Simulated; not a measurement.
# SeNa2Cu2, r2SCAN with spin-orbit coupling: a self-consistent calculation at fixed positions

Program: an electronic-structure code (development build), plane waves with its own PAW datasets. The cell is a crystal's, with a point defect. It was generated, and needn't be a real material.

## Input

Lengths are in Å, energies in eV and positions fractional. Keys for the starting density, mixing and convergence are left out.

```yaml
crystal:
  lattice:
    - [3.999049, 0.095801, 0.097948]
    - [0.095801, 4.19097, -0.005497]
    - [0.162927, -0.009143, 6.869926]
  atoms:
    - { symbol: Se, position: [0.736207, 0.751051, 0.283548] }
    - { symbol: Na, position: [0.233482, 0.25163, 0.153848] }
    - { symbol: Na, position: [0.76722, 0.752938, 0.851258] }
    - { symbol: Cu, position: [0.755524, 0.261382, 0.493308], spin: 1, spin_axis: [0.02371, -0.00133, 0.99972] }
    - { symbol: Cu, position: [0.22807, 0.745562, 0.509633], spin: 1, spin_axis: [0.02371, -0.00133, 0.99972] }
kpoints:
  mp_grid: { grid: [5, 4, 3], shift: [0.0, 0.0, 0.5] }
magnetization:
  noncollinear: true
  spin_orbit: true
scf:
  occupations: { method: fermi_dirac }
hamiltonian:
  pseudopotentials: { kind: paw_fr }
  xc: r2scan
basis:
  ecutwfc: 500
```

## Result

- Free energy: -21711.5585 eV per cell, -4342.3117 eV per atom (its zero depends on the PAW datasets)
- Energy extrapolated to zero smearing: -21711.5466 eV per cell
- Valence electrons: 72
- k-points at the start of the run: 60
- Spin: spinor wavefunctions, with every site's spin moment under 0.01 μB

Electrons near each atom are the smooth valence density's integral over a sphere (radii in Å: Se 1.40, Na 1.40, Cu 1.40). The spheres may overlap, only waves up to 11 Å⁻¹ are summed, and the values aren't ionic charges.

| Atom | Electrons |
|---|---|
| Se 1 | 15.18 |
| Na 2 | 8.26 |
| Na 3 | 8.23 |
| Cu 4 | 18.24 |
| Cu 5 | 18.27 |

Long-wave Fourier components of the smooth valence density, as its integral over the cell times exp(-iG·r), in electrons:

| h k l | d, Å | Re | Im |
|---|---|---|---|
| 0 0 1 | 6.864 | -29.4 | -14.2 |
| 0 1 0 | 4.187 | -1.50 | 13.0 |
| 1 0 0 | 3.992 | 3.30 | 12.7 |
| 0 1 -1 | 3.582 | 2.81 | -2.35 |
| 0 1 1 | 3.568 | 0.34 | -2.14 |
| 1 0 1 | 3.526 | 0.31 | -1.21 |
| 0 0 2 | 3.432 | 15.0 | 4.23 |
| 1 0 -1 | 3.381 | -3.40 | -3.43 |
| 1 1 0 | 2.960 | 4.73 | 0.19 |
| 1 -1 0 | 2.824 | -4.88 | -0.93 |
| 1 1 1 | 2.751 | -35.1 | 9.86 |
| 1 1 -1 | 2.686 | -30.5 | -10.7 |
| 1 0 2 | 2.667 | -16.0 | -9.03 |
| 0 1 -2 | 2.660 | 11.7 | -8.89 |

This state isn't known to be the ground state.
